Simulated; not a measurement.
# Co2MnBa3O9, a composed functional: a self-consistent calculation at fixed positions

Program: an electronic-structure code (development build), plane waves with its own PAW datasets. The cell is a known structure type with other elements put in, at an estimated volume. It was generated, and needn't be a real material.

## Input

Lengths are in Å, energies in eV and positions fractional. Keys for the starting density, mixing and convergence are left out.

```yaml
crystal:
  lattice:
    - [2.90371999, 5.02937733, 0.0]
    - [-2.90370984, 5.02937733, 0.0]
    - [0.0, 0.0, 7.13745961]
  atoms:
    - { symbol: Co, position: [0.3333, 0.3334, 0.174] }
    - { symbol: Co, position: [0.6667, 0.6666, 0.826] }
    - { symbol: Mn, position: [0.0, 0.0, 0.5] }
    - { symbol: Ba, position: [0.0, 0.0, 0.0] }
    - { symbol: Ba, position: [0.3333, 0.3334, 0.6659] }
    - { symbol: Ba, position: [0.6667, 0.6666, 0.3341] }
    - { symbol: O, position: [0.5, 0.5, 0.0] }
    - { symbol: O, position: [0.0, 0.5, 0.0] }
    - { symbol: O, position: [0.5, 0.0, 0.0] }
    - { symbol: O, position: [0.1732, 0.1732, 0.3216] }
    - { symbol: O, position: [0.6536, 0.1732, 0.3216] }
    - { symbol: O, position: [0.1732, 0.6536, 0.3216] }
    - { symbol: O, position: [0.3464, 0.8268, 0.6784] }
    - { symbol: O, position: [0.8268, 0.8268, 0.6784] }
    - { symbol: O, position: [0.8268, 0.3464, 0.6784] }
kpoints:
  mp_grid: { grid: [4, 4, 3], shift: [0.0, 0.0, 0.5] }
magnetization:
  spin_polarized: false
scf:
  occupations: { method: fermi_dirac }
  lower_state_search: "off"
hamiltonian:
  pseudopotentials: { kind: paw }
  xc: { exchange: rpw86, correlation: lyp }
basis:
  ecutwfc: 420
```

## Result

- Free energy: -37400.2717 eV per cell, -2493.3514 eV per atom (its zero depends on the PAW datasets)
- Energy extrapolated to zero smearing: -37399.8971 eV per cell
- Valence electrons: 133
- k-points at the start of the run: 17
- Spin: not polarised

Electrons near each atom are the smooth valence density's integral over a sphere (radii in Å: Co 1.39, Mn 1.40, Ba 1.40, O 0.95). The spheres may overlap, only waves up to 11 Å⁻¹ are summed, and the values aren't ionic charges.

| Atom | Electrons |
|---|---|
| Co 1 | 17.00 |
| Co 2 | 17.00 |
| Mn 3 | 14.17 |
| Ba 4 | 7.38 |
| Ba 5 | 7.34 |
| Ba 6 | 7.34 |
| O 7 | 5.54 |
| O 8 | 5.54 |
| O 9 | 5.54 |
| O 10 | 5.57 |
| O 11 | 5.57 |
| O 12 | 5.57 |
| O 13 | 5.57 |
| O 14 | 5.57 |
| O 15 | 5.57 |

Long-wave Fourier components of the smooth valence density, as its integral over the cell times exp(-iG·r), in electrons:

| h k l | d, Å | Re | Im |
|---|---|---|---|
| 0 0 1 | 7.138 | 3.08 | 0.00 |
| 1 0 0 | 5.029 | -3.66 | 0.00 |
| 1 1 0 | 5.029 | -3.66 | 0.00 |
| 0 1 0 | 5.029 | -3.68 | 0.00 |
| 1 0 1 | 4.111 | -39.4 | 0.00 |
| 1 0 -1 | 4.111 | 5.36 | 0.00 |
| 1 1 1 | 4.111 | 5.36 | 0.00 |
| 1 1 -1 | 4.111 | -39.4 | 0.00 |
| 0 1 1 | 4.111 | -39.4 | 0.00 |
| 0 1 -1 | 4.111 | 5.35 | 0.00 |
| 0 0 2 | 3.569 | -7.68 | 0.00 |
| 1 0 -2 | 2.910 | 31.0 | 0.00 |
| 1 1 2 | 2.910 | 31.0 | 0.00 |
| 0 1 2 | 2.910 | 0.04 | 0.00 |

This state isn't known to be the ground state.
